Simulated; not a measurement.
# Si4Gd4, a composed functional: a self-consistent calculation at fixed positions

Program: an electronic-structure code (development build), plane waves with its own PAW datasets. The cell is a slab in vacuum. It was generated, and needn't be a real material.

## Input

Lengths are in Å, energies in eV and positions fractional. Keys for the starting density, mixing and convergence are left out.

```yaml
crystal:
  lattice:
    - [5.933326, 0.0, 0.0]
    - [0.209294, 4.207034, 0.0]
    - [0.0, 0.0, 21.220335]
  atoms:
    - { symbol: Si, position: [0.25735, 0.756935, 0.086089] }
    - { symbol: Si, position: [0.45941, 0.758994, 0.272512] }
    - { symbol: Si, position: [0.993486, 0.260651, 0.114008] }
    - { symbol: Si, position: [0.211237, 0.266172, 0.306757] }
    - { symbol: Gd, position: [0.758132, 0.765578, 0.028209] }
    - { symbol: Gd, position: [0.97808, 0.775038, 0.220887] }
    - { symbol: Gd, position: [0.471267, 0.2599, 0.166096] }
    - { symbol: Gd, position: [0.697072, 0.269654, 0.357154] }
kpoints:
  mp_grid: { grid: [3, 4, 1], shift: [0.0, 0.5, 0.0] }
magnetization:
  spin_polarized: false
scf:
  occupations: { method: fermi_dirac }
  lower_state_search: "off"
hamiltonian:
  pseudopotentials: { kind: paw }
  xc:
    exchange: { pbe: { weight: 1.0, kappa: 0.83, mu: 0.1517 } }
    correlation: lyp
basis:
  ecutwfc: 420
```

## Result

- Free energy: -39446.6196 eV per cell, -4930.8274 eV per atom (its zero depends on the PAW datasets)
- Energy extrapolated to zero smearing: -39444.8188 eV per cell
- Valence electrons: 88
- k-points at the start of the run: 6
- Spin: not polarised

Electrons near each atom are the smooth valence density's integral over a sphere (radii in Å: Si 1.40, Gd 1.40). The spheres may overlap, only waves up to 11 Å⁻¹ are summed, and the values aren't ionic charges.

| Atom | Electrons |
|---|---|
| Si 1 | 3.13 |
| Si 2 | 3.20 |
| Si 3 | 3.19 |
| Si 4 | 3.11 |
| Gd 5 | 15.79 |
| Gd 6 | 15.83 |
| Gd 7 | 15.85 |
| Gd 8 | 15.80 |

Long-wave Fourier components of the smooth valence density, as its integral over the cell times exp(-iG·r), in electrons:

| h k l | d, Å | Re | Im |
|---|---|---|---|
| 0 0 1 | 21.220 | 23.0 | -62.0 |
| 0 0 2 | 10.610 | -16.3 | -13.8 |
| 0 0 3 | 7.073 | 6.12 | -3.04 |
| 1 0 0 | 5.926 | -3.38 | 22.1 |
| 1 0 1 | 5.708 | 9.93 | 5.75 |
| 1 0 -1 | 5.708 | -7.36 | 1.49 |
| 0 0 4 | 5.305 | -0.20 | -0.97 |
| 1 0 2 | 5.174 | -12.3 | 10.6 |
| 1 0 -2 | 5.174 | 7.80 | 11.5 |
| 1 0 3 | 4.543 | 11.5 | 32.4 |
| 1 0 -3 | 4.543 | -9.05 | 13.1 |
| 0 0 5 | 4.244 | 20.9 | 5.00 |
| 0 1 0 | 4.207 | 0.73 | -0.11 |
| 0 1 1 | 4.127 | -4.34 | 17.1 |

This state isn't known to be the ground state.
